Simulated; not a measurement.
# Ru4Th2, HSE06: a self-consistent calculation at fixed positions

Program: an electronic-structure code (development build), plane waves with its own PAW datasets. The cell is a known structure type with other elements put in, at an estimated volume. It was generated, and needn't be a real material.

## Input

Lengths are in Å, energies in eV and positions fractional. Keys for the starting density, mixing and convergence are left out.

```yaml
crystal:
  lattice:
    - [0.0, 3.86689, 3.86689]
    - [3.86689, 0.0, 3.86689]
    - [3.86689, 3.86689, 0.0]
  atoms:
    - { symbol: Ru, position: [0.625, 0.625, 0.625] }
    - { symbol: Ru, position: [0.125, 0.625, 0.625] }
    - { symbol: Ru, position: [0.625, 0.625, 0.125] }
    - { symbol: Ru, position: [0.625, 0.125, 0.625] }
    - { symbol: Th, position: [0.0, 0.0, 0.0] }
    - { symbol: Th, position: [0.25, 0.25, 0.25] }
kpoints:
  mp_grid: { grid: [2, 2, 2], shift: [0, 0, 0] }
magnetization:
  spin_polarized: false
scf:
  occupations: { method: fermi_dirac }
hamiltonian:
  pseudopotentials: { kind: paw }
  xc: hse06
basis:
  ecutwfc: 420
```

## Result

The hybrid ran on the mesh above. Its free energy and density were then corrected to a 4×4×4 mesh, by adding the change that a PBE run showed between the two meshes.

- Free energy: -49994.9448 eV per cell, -8332.4908 eV per atom (its zero depends on the PAW datasets)
- Valence electrons: 88
- k-points at the start of the run: 3
- Spin: not polarised

Electrons near each atom are the smooth valence density's integral over a sphere (radii in Å: Ru 1.40, Th 1.40). The spheres may overlap, only waves up to 11 Å⁻¹ are summed, and the values aren't ionic charges.

| Atom | Electrons |
|---|---|
| Ru 1 | 15.23 |
| Ru 2 | 15.23 |
| Ru 3 | 15.23 |
| Ru 4 | 15.23 |
| Th 5 | 8.59 |
| Th 6 | 8.59 |

Long-wave Fourier components of the smooth valence density, as its integral over the cell times exp(-iG·r), in electrons:

| h k l | d, Å | Re | Im |
|---|---|---|---|
| 0 0 1 | 4.465 | -11.0 | 11.0 |
| 0 1 0 | 4.465 | -11.0 | 11.0 |
| 1 0 0 | 4.465 | -11.0 | 11.0 |
| 1 1 1 | 4.465 | -11.0 | -11.0 |
| 0 1 -1 | 2.734 | 5.95 | 0.00 |
| 1 0 -1 | 2.734 | 5.95 | 0.00 |
| 1 1 2 | 2.734 | 5.95 | 0.00 |
| 1 2 1 | 2.734 | 5.95 | 0.00 |
| 1 -1 0 | 2.734 | 5.95 | 0.00 |
| 2 1 1 | 2.734 | 5.95 | 0.00 |
| 0 1 2 | 2.332 | 12.2 | 12.2 |
| 0 2 1 | 2.332 | 12.2 | 12.2 |
| 1 0 2 | 2.332 | 12.2 | 12.2 |
| 1 1 -1 | 2.332 | 12.2 | -12.2 |

This state isn't known to be the ground state.
